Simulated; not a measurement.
# Zr2F2I2, PBE0: a self-consistent calculation at fixed positions

Program: an electronic-structure code (development build), plane waves with its own PAW datasets. The cell is a known structure type with other elements put in, then strained and with its atoms displaced. It was generated, and needn't be a real material.

## Input

Lengths are in Å, energies in eV and positions fractional. Keys for the starting density, mixing and convergence are left out.

```yaml
crystal:
  lattice:
    - [3.854646, -0.046679, 0.038361]
    - [-0.046679, 3.85133, -0.016396]
    - [0.08448, -0.036107, 8.491106]
  atoms:
    - { symbol: Zr, position: [0.987583, 0.51583, 0.13622] }
    - { symbol: Zr, position: [0.51977, 0.001059, 0.869794] }
    - { symbol: F, position: [0.992118, 0.992271, 0.999108] }
    - { symbol: F, position: [0.493098, 0.476275, 0.997213] }
    - { symbol: I, position: [0.985914, 0.4961, 0.664022] }
    - { symbol: I, position: [0.470892, 0.991574, 0.334905] }
kpoints:
  mp_grid: { grid: [3, 3, 2], shift: [0, 0, 0] }
magnetization:
  spin_polarized: false
scf:
  occupations: { method: fermi_dirac, width: 0.0335 }
hamiltonian:
  pseudopotentials: { kind: paw }
  xc: pbe0
basis:
  ecutwfc: 420
```

## Result

The hybrid ran on the mesh above. Its free energy and density were then corrected to a 5×5×2 mesh, by adding the change that a PBE run showed between the two meshes.

- Free energy: -25023.1574 eV per cell, -4170.5262 eV per atom (its zero depends on the PAW datasets)
- Valence electrons: 72
- k-points at the start of the run: 10
- Spin: not polarised

Electrons near each atom are the smooth valence density's integral over a sphere (radii in Å: Zr 1.40, F 0.96, I 1.40). The spheres may overlap, only waves up to 11 Å⁻¹ are summed, and the values aren't ionic charges.

| Atom | Electrons |
|---|---|
| Zr 1 | 10.02 |
| Zr 2 | 10.07 |
| F 3 | 6.84 |
| F 4 | 6.84 |
| I 5 | 15.11 |
| I 6 | 15.11 |

Long-wave Fourier components of the smooth valence density, as its integral over the cell times exp(-iG·r), in electrons:

| h k l | d, Å | Re | Im |
|---|---|---|---|
| 0 0 1 | 8.490 | 11.7 | -0.18 |
| 0 0 2 | 4.245 | -1.70 | 0.25 |
| 1 0 0 | 3.853 | 0.20 | 0.47 |
| 0 1 0 | 3.850 | 0.09 | 0.46 |
| 1 0 1 | 3.535 | -3.23 | 10.6 |
| 0 1 -1 | 3.517 | -1.01 | 9.04 |
| 0 1 1 | 3.496 | 1.71 | -9.67 |
| 1 0 -1 | 3.483 | 2.57 | -7.55 |
| 1 0 2 | 2.881 | 1.65 | -27.6 |
| 0 1 -2 | 2.864 | 0.40 | -28.5 |
| 0 1 2 | 2.840 | 0.32 | 26.7 |
| 0 0 3 | 2.830 | 21.0 | 1.04 |
| 1 0 -2 | 2.825 | -2.36 | 27.7 |
| 1 -1 0 | 2.757 | -19.2 | -2.69 |

This state isn't known to be the ground state.
